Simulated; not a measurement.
# O4Fe2Li2, r2SCAN: a self-consistent calculation at fixed positions

Program: an electronic-structure code (development build), plane waves with its own PAW datasets. The cell is a known structure type with other elements put in, at an estimated volume. It was generated, and needn't be a real material.

## Input

Lengths are in Å, energies in eV and positions fractional. Keys for the starting density, mixing and convergence are left out.

```yaml
crystal:
  lattice:
    - [2.80950297, 0.0, 0.0]
    - [-2.80950196, 4.86620163, 0.0]
    - [-1.40475098, 0.81103394, 4.65339234]
  atoms:
    - { symbol: O, position: [0.2417, 0.37915, 0.7251] }
    - { symbol: O, position: [0.2417, 0.87915, 0.7251] }
    - { symbol: O, position: [0.7583, 0.12085, 0.2749] }
    - { symbol: O, position: [0.7583, 0.62085, 0.2749] }
    - { symbol: Fe, position: [0.5, 0.25, 0.5] }
    - { symbol: Fe, position: [0.5, 0.75, 0.5] }
    - { symbol: Li, position: [0.0, 0.0, 0.0] }
    - { symbol: Li, position: [0.0, 0.5, 0.0] }
kpoints:
  mp_grid: { grid: [7, 4, 4], shift: [0.5, 0.5, 0.0] }
magnetization:
  spin_polarized: true
scf:
  occupations: { method: cold, width: 0.2907 }
hamiltonian:
  pseudopotentials: { kind: paw }
  xc: r2scan
basis:
  ecutwfc: 500
```

## Result

- Free energy: -11660.1035 eV per cell, -1457.5129 eV per atom (its zero depends on the PAW datasets)
- Energy extrapolated to zero smearing: -11660.1035 eV per cell
- Valence electrons: 62
- k-points at the start of the run: 56
- Spin: collinear
- Total spin moment of the cell: about 2.0 μB

Electrons near each atom are the smooth valence density's integral over a sphere (radii in Å: O 0.95, Fe 1.40, Li 1.40). The spheres may overlap, only waves up to 11 Å⁻¹ are summed, and the values aren't ionic charges. The spin moments are the program's own, from other spheres that don't overlap.

| Atom | Electrons | Spin moment, μB |
|---|---|---|
| O 1 | 5.81 | 0.01 |
| O 2 | 5.81 | 0.01 |
| O 3 | 5.81 | 0.01 |
| O 4 | 5.81 | 0.01 |
| Fe 5 | 16.92 | 0.89 |
| Fe 6 | 16.92 | 0.89 |
| Li 7 | 3.60 | 0.00 |
| Li 8 | 3.60 | 0.00 |

Long-wave Fourier components of the smooth valence density, as its integral over the cell times exp(-iG·r), in electrons:

| h k l | d, Å | Re | Im |
|---|---|---|---|
| 0 0 1 | 4.653 | -25.8 | 0.00 |
| 1 0 0 | 2.397 | -15.5 | 0.00 |
| 1 -2 -1 | 2.397 | -15.5 | 0.00 |
| 0 2 0 | 2.397 | -15.5 | 0.00 |
| 0 0 2 | 2.327 | 8.62 | 0.00 |
| 1 0 -1 | 2.297 | 7.86 | 0.00 |
| 1 -2 0 | 2.297 | 7.86 | 0.00 |
| 0 2 1 | 2.297 | 7.86 | 0.00 |
| 1 0 1 | 1.996 | 31.6 | 0.00 |
| 1 -2 -2 | 1.996 | 31.6 | 0.00 |
| 0 2 -1 | 1.996 | 31.6 | 0.00 |
| 0 2 2 | 1.834 | -9.95 | 0.00 |
| 1 0 -2 | 1.834 | -9.95 | 0.00 |
| 1 -2 1 | 1.834 | -9.95 | 0.00 |

This state isn't known to be the ground state.
